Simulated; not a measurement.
# Sn2Hf2Pd2, a composed functional: a self-consistent calculation at fixed positions

Program: an electronic-structure code (development build), plane waves with its own PAW datasets. The cell is disordered. It was generated, and needn't be a real material.

## Input

Lengths are in Å, energies in eV and positions fractional. Keys for the starting density, mixing and convergence are left out.

```yaml
crystal:
  lattice:
    - [5.040395, 0.396289, 0.008662]
    - [-0.648527, 4.899288, -0.197759]
    - [1.139049, -1.05449, 5.537258]
  atoms:
    - { symbol: Sn, position: [0.33813, 0.343887, 0.330349] }
    - { symbol: Sn, position: [0.384531, 0.803929, 0.159935] }
    - { symbol: Hf, position: [0.674666, 0.470882, 0.705207] }
    - { symbol: Hf, position: [0.867547, 0.589357, 0.2036] }
    - { symbol: Pd, position: [0.94162, 0.977066, 0.667934] }
    - { symbol: Pd, position: [0.408285, 0.977799, 0.761668] }
kpoints:
  mp_grid: { grid: [4, 4, 4], shift: [0.5, 0.5, 0.5] }
magnetization:
  spin_polarized: false
scf:
  occupations: { method: fermi_dirac }
  lower_state_search: "off"
hamiltonian:
  pseudopotentials: { kind: paw }
  xc: { exchange: { pbe: 0.75, slater: 0.25 }, correlation: vwn5 }
basis:
  ecutwfc: 420
```

## Result

- Free energy: -57468.8062 eV per cell, -9578.1344 eV per atom (its zero depends on the PAW datasets)
- Energy extrapolated to zero smearing: -57468.7231 eV per cell
- Valence electrons: 116
- k-points at the start of the run: 32
- Spin: not polarised

Electrons near each atom are the smooth valence density's integral over a sphere (radii in Å: Sn 1.40, Hf 1.40, Pd 1.40). The spheres may overlap, only waves up to 11 Å⁻¹ are summed, and the values aren't ionic charges.

| Atom | Electrons |
|---|---|
| Sn 1 | 12.50 |
| Sn 2 | 12.69 |
| Hf 3 | 23.96 |
| Hf 4 | 24.00 |
| Pd 5 | 17.34 |
| Pd 6 | 17.40 |

Long-wave Fourier components of the smooth valence density, as the integral over the cell of the density times exp(-iG·r), in electrons:

| h k l | d, Å | Re | Im |
|---|---|---|---|
| 0 0 1 | 5.486 | -5.77 | 9.41 |
| 1 0 0 | 4.969 | -8.04 | 16.1 |
| 0 1 0 | 4.794 | -12.4 | 13.2 |
| 0 1 -1 | 4.137 | -11.7 | -13.1 |
| 1 0 1 | 4.058 | -15.3 | -14.6 |
| 1 -1 0 | 3.464 | 4.14 | -34.5 |
| 1 1 0 | 3.436 | -5.53 | -22.2 |
| 1 -1 1 | 3.425 | -11.6 | 6.49 |
| 1 0 -1 | 3.395 | 9.59 | 7.71 |
| 0 1 1 | 3.243 | 9.20 | 33.3 |
| 1 1 -1 | 2.980 | -21.5 | -35.0 |
| 1 1 1 | 2.849 | 1.30 | 17.5 |
| 0 0 2 | 2.743 | -50.8 | -25.7 |
| 0 1 -2 | 2.674 | -5.70 | -9.27 |

This state isn't known to be the ground state.
